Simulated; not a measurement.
# C2H4Cl2F, r2SCAN: a self-consistent calculation at fixed positions

Program: an electronic-structure code (development build), plane waves with its own PAW datasets. The cell is a crystal's, with a point defect. It was generated, and needn't be a real material.

## Input

Lengths are in Å, energies in eV and positions fractional. Keys for the starting density, mixing and convergence are left out.

```yaml
crystal:
  lattice:
    - [6.682826, 0.047347, -0.015492]
    - [0.029018, 4.212894, -0.131376]
    - [-1.55979, -0.162039, 4.921547]
  atoms:
    - { symbol: C, position: [0.199333, 0.860972, 0.357385] }
    - { symbol: C, position: [0.809834, 0.362916, 0.647073] }
    - { symbol: H, position: [0.153975, 0.605187, 0.289158] }
    - { symbol: H, position: [0.844557, 0.117637, 0.711904] }
    - { symbol: H, position: [0.264267, 0.900359, 0.572097] }
    - { symbol: H, position: [0.730584, 0.397525, 0.418735] }
    - { symbol: Cl, position: [0.366238, 0.99406, 0.166784] }
    - { symbol: Cl, position: [0.639854, 0.496234, 0.833584] }
    - { symbol: F, position: [0.012077, 0.048675, 0.264381] }
kpoints:
  mp_grid: { grid: [3, 4, 4], shift: [0.0, 0.5, 0.5] }
magnetization:
  spin_polarized: false
scf:
  occupations: { method: fermi_dirac }
  lower_state_search: "off"
hamiltonian:
  pseudopotentials: { kind: paw }
  xc: r2scan
basis:
  ecutwfc: 500
```

## Result

- Free energy: -3542.5132 eV per cell, -393.6126 eV per atom (its zero depends on the PAW datasets)
- Energy extrapolated to zero smearing: -3542.4465 eV per cell
- Valence electrons: 33
- k-points at the start of the run: 24
- Spin: not polarised

Electrons near each atom are the smooth valence density's integral over a sphere (radii in Å: C 1.06, H 0.66, Cl 1.28, F 0.96). The spheres may overlap, only waves up to 11 Å⁻¹ are summed, and the values aren't ionic charges.

| Atom | Electrons |
|---|---|
| C 1 | 4.46 |
| C 2 | 4.01 |
| H 3 | 0.83 |
| H 4 | 0.84 |
| H 5 | 0.91 |
| H 6 | 0.78 |
| Cl 7 | 6.31 |
| Cl 8 | 6.32 |
| F 9 | 6.78 |

Long-wave Fourier components of the smooth valence density, as its integral over the cell times exp(-iG·r), in electrons:

| h k l | d, Å | Re | Im |
|---|---|---|---|
| 1 0 0 | 6.366 | 2.00 | -0.31 |
| 0 0 1 | 4.911 | -0.94 | -6.27 |
| 1 0 -1 | 4.628 | 7.09 | 6.04 |
| 0 1 0 | 4.207 | 5.74 | -1.89 |
| 1 -1 0 | 3.518 | -0.14 | -8.06 |
| 1 1 0 | 3.501 | 10.5 | -12.0 |
| 1 0 1 | 3.418 | -14.1 | -5.26 |
| 0 1 -1 | 3.297 | -2.43 | 13.3 |
| 1 1 -1 | 3.201 | -2.81 | 1.07 |
| 2 0 0 | 3.183 | -0.99 | -0.49 |
| 2 0 -1 | 3.143 | 0.41 | 5.53 |
| 0 1 1 | 3.101 | 1.34 | -12.2 |
| 1 -1 -1 | 3.032 | 2.25 | 1.23 |
| 1 -1 1 | 2.714 | 2.23 | -2.11 |

This state isn't known to be the ground state.
